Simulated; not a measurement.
# Bi2Ba2S8B2, LDA: a self-consistent calculation at fixed positions

Program: an electronic-structure code (development build), plane waves with its own PAW datasets. The cell is strained, with displaced atoms. It was generated, and needn't be a real material.

## Input

Lengths are in Å, energies in eV and positions fractional. Keys for the starting density, mixing and convergence are left out.

```yaml
crystal:
  lattice:
    - [-0.110273, 6.366639, 0.055003]
    - [7.882852, -3.315641, -0.050507]
    - [1.610823, -0.092055, -7.353665]
  atoms:
    - { symbol: Bi, position: [0.43435, 0.916949, 0.260351] }
    - { symbol: Bi, position: [0.516422, 0.098703, 0.738828] }
    - { symbol: Ba, position: [0.832627, 0.648152, 0.700658] }
    - { symbol: Ba, position: [0.192348, 0.35745, 0.317775] }
    - { symbol: S, position: [0.305637, 0.670394, 0.565064] }
    - { symbol: S, position: [0.658879, 0.309509, 0.453452] }
    - { symbol: S, position: [0.929499, 0.914838, 0.323176] }
    - { symbol: S, position: [0.032679, 0.095142, 0.674279] }
    - { symbol: S, position: [0.595104, 0.706787, 0.023152] }
    - { symbol: S, position: [0.916399, 0.306599, 0.923161] }
    - { symbol: S, position: [0.364167, 0.26802, 0.921453] }
    - { symbol: S, position: [0.116897, 0.744512, 0.074582] }
    - { symbol: B, position: [0.888366, 0.786716, 0.122348] }
    - { symbol: B, position: [0.096493, 0.204753, 0.867026] }
kpoints:
  mp_grid: { grid: [3, 3, 3], shift: [0.5, 0.5, 0.0] }
magnetization:
  spin_polarized: false
scf:
  occupations: { method: fermi_dirac }
  lower_state_search: "off"
hamiltonian:
  pseudopotentials: { kind: paw }
  xc: lda
basis:
  ecutwfc: 420
```

## Result

- Free energy: -42997.6920 eV per cell, -3071.2637 eV per atom (its zero depends on the PAW datasets)
- Energy extrapolated to zero smearing: -42997.6911 eV per cell
- Valence electrons: 104
- k-points at the start of the run: 14
- Spin: not polarised

Electrons near each atom are the smooth valence density's integral over a sphere (radii in Å: Bi 1.40, Ba 1.40, S 1.32, B 1.15). The spheres may overlap, only waves up to 11 Å⁻¹ are summed, and the values aren't ionic charges.

| Atom | Electrons |
|---|---|
| Bi 1 | 12.63 |
| Bi 2 | 12.73 |
| Ba 3 | 7.32 |
| Ba 4 | 7.30 |
| S 5 | 5.15 |
| S 6 | 5.26 |
| S 7 | 5.27 |
| S 8 | 5.44 |
| S 9 | 5.32 |
| S 10 | 5.43 |
| S 11 | 5.67 |
| S 12 | 5.61 |
| B 13 | 3.17 |
| B 14 | 3.62 |

Long-wave Fourier components of the smooth valence density, as the integral over the cell of the density times exp(-iG·r), in electrons:

| h k l | d, Å | Re | Im |
|---|---|---|---|
| 0 1 0 | 7.639 | 14.0 | -1.28 |
| 0 0 1 | 7.348 | 0.50 | 2.85 |
| 0 1 1 | 5.982 | 14.3 | 0.12 |
| 1 -1 0 | 5.937 | -8.67 | -3.85 |
| 1 0 0 | 5.813 | -8.04 | -5.00 |
| 1 -1 -1 | 4.862 | -5.89 | -1.28 |
| 0 1 -1 | 4.802 | -14.6 | 3.48 |
| 1 0 1 | 4.714 | -7.19 | -0.08 |
| 1 0 -1 | 4.418 | 10.5 | -0.16 |
| 1 -1 1 | 4.407 | 12.7 | 1.10 |
| 1 -2 0 | 4.035 | -11.8 | -2.89 |
| 1 1 0 | 3.920 | -13.1 | -0.48 |
| 1 -2 -1 | 3.845 | -12.1 | -5.75 |
| 0 2 0 | 3.820 | -12.2 | -0.66 |

This state isn't known to be the ground state.
